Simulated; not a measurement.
# ErP, CAM-B3LYP: a self-consistent calculation at fixed positions

Program: an electronic-structure code (development build), plane waves with its own PAW datasets. The cell is a known structure type with other elements put in, at an estimated volume. It was generated, and needn't be a real material.

## Input

Lengths are in Å, energies in eV and positions fractional. Keys for the starting density, mixing and convergence are left out.

```yaml
crystal:
  lattice:
    - [0.0, 2.765946, 2.765946]
    - [2.765946, 0.0, 2.765946]
    - [2.765946, 2.765946, 0.0]
  atoms:
    - { symbol: Er, position: [0.0, 0.0, 0.0] }
    - { symbol: P, position: [0.5, 0.5, 0.5] }
kpoints:
  mp_grid: { grid: [3, 3, 3], shift: [0, 0, 0] }
magnetization:
  spin_polarized: false
scf:
  occupations: { method: methfessel_paxton, width: 0.0135 }
hamiltonian:
  pseudopotentials: { kind: paw }
  xc: cam_b3lyp
basis:
  ecutwfc: 420
```

## Result

The hybrid ran on the mesh above. Its free energy and density were then corrected to a 6×6×6 mesh, by adding the change that a BLYP run showed between the two meshes.

- Free energy: -12870.9261 eV per cell, -6435.4630 eV per atom (its zero depends on the PAW datasets)
- Valence electrons: 27
- Spin: not polarised

Electrons near each atom are the smooth valence density's integral over a sphere (radii in Å: Er 1.40, P 1.39). The spheres may overlap, only waves up to 11 Å⁻¹ are summed, and the values aren't ionic charges.

| Atom | Electrons |
|---|---|
| Er 1 | 20.13 |
| P 2 | 4.66 |

Long-wave Fourier components of the smooth valence density, as its integral over the cell times exp(-iG·r), in electrons:

| h k l | d, Å | Re | Im |
|---|---|---|---|
| 0 0 1 | 3.194 | 13.0 | 0.00 |
| 0 1 0 | 3.194 | 13.0 | 0.00 |
| 1 0 0 | 3.194 | 13.0 | 0.00 |
| 1 1 1 | 3.194 | 13.0 | 0.00 |
| 0 1 1 | 2.766 | 15.3 | 0.00 |
| 1 0 1 | 2.766 | 15.4 | 0.00 |
| 1 1 0 | 2.766 | 15.3 | 0.00 |
| 0 1 -1 | 1.956 | 10.2 | 0.00 |
| 1 0 -1 | 1.956 | 10.2 | 0.00 |
| 1 1 2 | 1.956 | 10.2 | 0.00 |
| 1 2 1 | 1.956 | 10.2 | 0.00 |
| 1 -1 0 | 1.956 | 10.2 | 0.00 |
| 2 1 1 | 1.956 | 10.2 | 0.00 |
| 0 1 2 | 1.668 | 8.17 | 0.00 |

A later search on this cell and these settings reached a lower state, so the state above isn't the ground state.
